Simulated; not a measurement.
# CaF6Pd, PBE +U: a self-consistent calculation at fixed positions

Program: an electronic-structure code (development build), plane waves with its own PAW datasets. The cell is strained, with displaced atoms. It was generated, and needn't be a real material.

## Input

Lengths are in Å, energies in eV and positions fractional. Keys for the starting density, mixing and convergence are left out.

```yaml
crystal:
  lattice:
    - [2.608542, 4.339296, 0.039405]
    - [-2.667507, 4.37334, -0.020095]
    - [-2.592097, 1.479571, 4.925716]
  atoms:
    - { symbol: Ca, position: [0.51766, 0.98291, 0.511095] }
    - { symbol: F, position: [0.249636, 0.847164, 0.796555] }
    - { symbol: F, position: [0.890457, 0.456513, 0.779775] }
    - { symbol: F, position: [0.655963, 0.102914, 0.766259] }
    - { symbol: F, position: [0.750008, 0.145218, 0.210061] }
    - { symbol: F, position: [0.08694, 0.515456, 0.209321] }
    - { symbol: F, position: [0.390879, 0.897468, 0.206744] }
    - { symbol: Pd, position: [0.967388, 0.987223, 0.053399] }
kpoints:
  mp_grid: { grid: [4, 5, 4], shift: [0.0, 0.0, 0.5] }
magnetization:
  spin_polarized: true
scf:
  occupations: { method: cold, width: 0.0256 }
hamiltonian:
  pseudopotentials: { kind: paw }
  xc: pbe
  hubbard:
    projectors: all-electron-ortho-atomic
    sites:
      - { species: Pd, l: d, u_eff: 3.21 }
      - { species: F, l: p, u_eff: 0.0 }
    v: [{ species: [Pd, F], l: [d, p], v: 0.86, r_cut: 1.906 }]
basis:
  ecutwfc: 420
```

## Result

- Free energy: -13636.2268 eV per cell, -1704.5284 eV per atom (its zero depends on the PAW datasets)
- Energy extrapolated to zero smearing: -13636.2268 eV per cell
- Valence electrons: 70
- k-points at the start of the run: 40
- Spin: collinear, with every site's spin moment under 0.01 μB

Electrons near each atom are the smooth valence density's integral over a sphere (radii in Å: Ca 1.40, F 0.96, Pd 1.40). The spheres may overlap, only waves up to 11 Å⁻¹ are summed, and the values aren't ionic charges.

| Atom | Electrons |
|---|---|
| Ca 1 | 8.80 |
| F 2 | 6.66 |
| F 3 | 6.66 |
| F 4 | 6.70 |
| F 5 | 7.04 |
| F 6 | 6.67 |
| F 7 | 6.66 |
| Pd 8 | 18.57 |

Long-wave Fourier components of the smooth valence density, as its integral over the cell times exp(-iG·r), in electrons:

| h k l | d, Å | Re | Im |
|---|---|---|---|
| 0 0 1 | 4.951 | 15.0 | -3.87 |
| 0 1 1 | 4.320 | 7.40 | -2.99 |
| 1 0 0 | 4.320 | 8.38 | 5.43 |
| 1 1 0 | 4.175 | 6.46 | 2.78 |
| 0 1 0 | 3.903 | 24.9 | 1.00 |
| 1 0 -1 | 3.804 | 22.2 | 4.77 |
| 1 1 1 | 3.765 | 23.5 | 1.01 |
| 1 0 1 | 2.891 | 13.4 | -2.51 |
| 0 1 2 | 2.850 | 9.18 | -5.45 |
| 1 1 -1 | 2.820 | 11.2 | 2.98 |
| 1 -1 -1 | 2.637 | 0.09 | 4.07 |
| 1 2 1 | 2.558 | 0.68 | -0.99 |
| 2 1 0 | 2.530 | -0.07 | 5.52 |
| 0 1 -1 | 2.505 | 5.01 | 3.69 |

This state isn't known to be the ground state.
